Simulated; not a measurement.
# Bi2PrIO4, PBE +U: a self-consistent calculation at fixed positions

Program: an electronic-structure code (development build), plane waves with its own PAW datasets. The cell is a known structure type with other elements put in, at an estimated volume. It was generated, and needn't be a real material.

## Input

Lengths are in Å, energies in eV and positions fractional. Keys for the starting density, mixing and convergence are left out.

```yaml
crystal:
  lattice:
    - [4.071407, 0.0, 0.0]
    - [0.0, 4.071407, 0.0]
    - [0.0, 0.0, 9.54493]
  atoms:
    - { symbol: Bi, position: [0.5, 0.5, 0.7234], spin: 0.0 }
    - { symbol: Bi, position: [0.5, 0.5, 0.2766], spin: 0.0 }
    - { symbol: Pr, position: [0.0, 0.0, 0.0], spin: 2.0 }
    - { symbol: I, position: [0.0, 0.0, 0.5], spin: 0.0 }
    - { symbol: O, position: [0.5, 0.0, 0.84], spin: 0.0 }
    - { symbol: O, position: [0.0, 0.5, 0.84], spin: 0.0 }
    - { symbol: O, position: [0.5, 0.0, 0.16], spin: 0.0 }
    - { symbol: O, position: [0.0, 0.5, 0.16], spin: 0.0 }
kpoints:
  mp_grid: { grid: [5, 5, 2], shift: [0.0, 0.0, 0.5] }
magnetization:
  spin_polarized: true
scf:
  occupations: { method: cold, width: 0.0123 }
  lower_state_search: full
hamiltonian:
  pseudopotentials: { kind: paw }
  xc: pbe
  hubbard:
    projectors: all-electron-ortho-atomic
    sites:
      - { species: Pr, l: f, u_eff: 7.21 }
      - { species: O, l: p, u_eff: 0.0 }
    v: [{ species: [Pr, O], l: [f, p], v: 0.8, r_cut: 3.054 }]
total_charge: 1
basis:
  ecutwfc: 420
```

## Result

- Free energy: -41522.9745 eV per cell, -5190.3718 eV per atom (its zero depends on the PAW datasets)
- Energy extrapolated to zero smearing: -41522.9744 eV per cell
- Valence electrons: 83
- k-points at the start of the run: 25 (the crystal's symmetry wasn't imposed)
- Spin: collinear
- Total spin moment of the cell: about 1.8 μB

Electrons near each atom are the smooth valence density's integral over a sphere (radii in Å: Bi 1.40, Pr 1.40, I 1.40, O 0.95). The spheres may overlap, only waves up to 11 Å⁻¹ are summed, and the values aren't ionic charges. The spin moments are the program's own, from other spheres that don't overlap.

| Atom | Electrons | Spin moment, μB |
|---|---|---|
| Bi 1 | 12.52 | 0.00 |
| Bi 2 | 12.52 | 0.00 |
| Pr 3 | 10.20 | 1.90 |
| I 4 | 15.00 | 0.08 |
| O 5 | 5.57 | -0.07 |
| O 6 | 5.57 | -0.07 |
| O 7 | 5.57 | -0.07 |
| O 8 | 5.57 | -0.07 |

Long-wave Fourier components of the smooth valence density, as its integral over the cell times exp(-iG·r), in electrons:

| h k l | d, Å | Re | Im |
|---|---|---|---|
| 0 0 1 | 9.545 | 3.69 | 0.00 |
| 0 0 2 | 4.772 | -7.90 | 0.00 |
| 0 1 0 | 4.071 | 0.36 | 0.00 |
| 1 0 0 | 4.071 | 0.36 | 0.00 |
| 0 1 1 | 3.745 | -1.39 | 0.00 |
| 0 1 -1 | 3.745 | -1.39 | 0.00 |
| 1 0 1 | 3.745 | -1.39 | 0.00 |
| 1 0 -1 | 3.745 | -1.39 | 0.00 |
| 0 0 3 | 3.182 | -15.1 | 0.00 |
| 0 1 2 | 3.097 | 31.4 | 0.00 |
| 0 1 -2 | 3.097 | 31.4 | 0.00 |
| 1 0 2 | 3.097 | 31.4 | 0.00 |
| 1 0 -2 | 3.097 | 31.4 | 0.00 |
| 1 1 0 | 2.879 | 12.4 | 0.00 |

This state isn't known to be the ground state. An open f shell has many self-consistent states, and a run often ends in a higher one.
